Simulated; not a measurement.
# O4Na8, r2SCAN: a self-consistent calculation at fixed positions

Program: an electronic-structure code (development build), plane waves with its own PAW datasets. The cell is a slab in vacuum. It was generated, and needn't be a real material.

## Input

Lengths are in Å, energies in eV and positions fractional. Keys for the starting density, mixing and convergence are left out.

```yaml
crystal:
  lattice:
    - [3.951413, 0.0, 0.0]
    - [1.969143, 3.495088, 0.0]
    - [0.0, 0.0, 21.93256]
  atoms:
    - { symbol: O, position: [0.913065, 0.134397, 0.021195] }
    - { symbol: O, position: [0.378312, 0.390944, 0.161281] }
    - { symbol: O, position: [0.807449, 0.532742, 0.307089] }
    - { symbol: O, position: [0.049322, 0.980546, 0.463794] }
    - { symbol: Na, position: [0.264973, 0.477498, 0.053038] }
    - { symbol: Na, position: [0.738091, 0.680592, 0.208278] }
    - { symbol: Na, position: [0.002118, 0.02209, 0.365385] }
    - { symbol: Na, position: [0.388161, 0.299317, 0.509718] }
    - { symbol: Na, position: [0.954865, 0.060811, 0.133758] }
    - { symbol: Na, position: [0.482793, 0.26909, 0.284191] }
    - { symbol: Na, position: [0.794852, 0.595049, 0.436199] }
    - { symbol: Na, position: [0.169122, 0.896162, 0.598366] }
kpoints:
  mp_grid: { grid: [5, 5, 1], shift: [0.5, 0.5, 0.0] }
magnetization:
  spin_polarized: false
scf:
  occupations: { method: fermi_dirac }
  lower_state_search: "off"
hamiltonian:
  pseudopotentials: { kind: paw }
  xc: r2scan
basis:
  ecutwfc: 500
```

## Result

- Free energy: -14183.1331 eV per cell, -1181.9278 eV per atom (its zero depends on the PAW datasets)
- Energy extrapolated to zero smearing: -14182.9997 eV per cell
- Valence electrons: 96
- k-points at the start of the run: 13
- Spin: not polarised

Electrons near each atom are the smooth valence density's integral over a sphere (radii in Å: O 0.95, Na 1.40). The spheres may overlap, only waves up to 11 Å⁻¹ are summed, and the values aren't ionic charges.

| Atom | Electrons |
|---|---|
| O 1 | 5.36 |
| O 2 | 5.57 |
| O 3 | 5.60 |
| O 4 | 5.60 |
| Na 5 | 8.33 |
| Na 6 | 8.42 |
| Na 7 | 8.51 |
| Na 8 | 8.33 |
| Na 9 | 8.51 |
| Na 10 | 8.51 |
| Na 11 | 8.44 |
| Na 12 | 8.21 |

Long-wave Fourier components of the smooth valence density, as its integral over the cell times exp(-iG·r), in electrons:

| h k l | d, Å | Re | Im |
|---|---|---|---|
| 0 0 1 | 21.933 | -14.2 | -44.2 |
| 0 0 2 | 10.966 | 11.0 | -9.38 |
| 0 0 3 | 7.311 | -5.08 | -5.97 |
| 0 0 4 | 5.483 | 2.50 | -5.40 |
| 0 0 5 | 4.386 | 1.63 | -5.80 |
| 0 0 6 | 3.655 | 7.83 | 6.38 |
| 0 1 0 | 3.495 | -0.37 | -8.95 |
| 0 1 1 | 3.451 | -12.7 | 2.07 |
| 0 1 -1 | 3.451 | -0.22 | -13.3 |
| 1 0 0 | 3.443 | 12.7 | -0.47 |
| 1 1 0 | 3.437 | 13.4 | 6.38 |
| 1 0 1 | 3.401 | 11.1 | -1.60 |
| 1 0 -1 | 3.401 | -14.7 | 2.56 |
| 1 1 1 | 3.396 | 5.43 | 9.49 |

This state isn't known to be the ground state.
